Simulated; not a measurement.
# Ca2CuO3, a composed functional: a self-consistent calculation at fixed positions

Program: an electronic-structure code (development build), plane waves with its own PAW datasets. The cell matches entry 2002257 of the Crystallography Open Database, at 0.967 times its volume per atom.

## Input

Lengths are in Å, energies in eV and positions fractional. Keys for the starting density, mixing and convergence are left out.

```yaml
crystal:
  lattice:
    - [-6.05033691, 1.86814471, 1.61108326]
    - [6.05033691, -1.86814471, 1.61108326]
    - [6.05033691, 1.86814471, -1.61108326]
  atoms:
    - { symbol: Ca, position: [0.5, 0.65, 0.15] }
    - { symbol: Ca, position: [0.5, 0.35, 0.85] }
    - { symbol: Cu, position: [0.5, 0.0, 0.5], spin: 1.0 }
    - { symbol: O, position: [0.5, 0.84, 0.34] }
    - { symbol: O, position: [0.5, 0.16, 0.66] }
    - { symbol: O, position: [0.0, 0.0, 0.0] }
kpoints:
  mp_grid: { grid: [7, 6, 5], shift: [0, 0, 0] }
magnetization:
  spin_polarized: true
scf:
  occupations: { method: fermi_dirac }
hamiltonian:
  pseudopotentials: { kind: paw }
  xc: { exchange: pbesol, correlation: pbesol, exx: { coeff: 0.283 } }
basis:
  ecutwfc: 420
```

## Result

- Free energy: -11899.0851 eV per cell, -1983.1808 eV per atom (its zero depends on the PAW datasets)
- Energy extrapolated to zero smearing: -11899.0851 eV per cell
- Valence electrons: 57
- k-points at the start of the run: 106
- Spin: collinear
- Total spin moment of the cell: about 1.0 μB

Electrons near each atom are the smooth valence density's integral over a sphere (radii in Å: Ca 1.40, Cu 1.40, O 0.95). The spheres may overlap, only waves up to 11 Å⁻¹ are summed, and the values aren't ionic charges. The spin moments are the program's own, from other spheres that don't overlap.

| Atom | Electrons | Spin moment, μB |
|---|---|---|
| Ca 1 | 8.64 | 0.00 |
| Ca 2 | 8.64 | 0.00 |
| Cu 3 | 19.47 | 0.71 |
| O 4 | 5.72 | 0.09 |
| O 5 | 5.72 | 0.09 |
| O 6 | 5.80 | 0.12 |

Long-wave Fourier components of the smooth valence density, as its integral over the cell times exp(-iG·r), in electrons:

| h k l | d, Å | Re | Im |
|---|---|---|---|
| 1 -1 -1 | 6.050 | 13.1 | 0.00 |
| 0 0 1 | 3.570 | -8.23 | 0.00 |
| 1 -1 0 | 3.570 | -8.23 | 0.00 |
| 1 0 -1 | 3.114 | 17.5 | 0.00 |
| 0 1 0 | 3.114 | 17.5 | 0.00 |
| 2 -2 -2 | 3.025 | 3.93 | 0.00 |
| 2 -2 -1 | 2.741 | -10.9 | 0.00 |
| 1 -1 -2 | 2.741 | -10.9 | 0.00 |
| 2 -1 -2 | 2.518 | 18.4 | 0.00 |
| 1 -2 -1 | 2.518 | 18.4 | 0.00 |
| 1 0 0 | 2.440 | -26.1 | 0.00 |
| 0 1 -1 | 2.440 | -26.1 | 0.00 |
| 2 -1 -1 | 2.263 | -3.17 | 0.00 |
| 1 0 -2 | 2.263 | -3.17 | 0.00 |

This state isn't known to be the ground state.
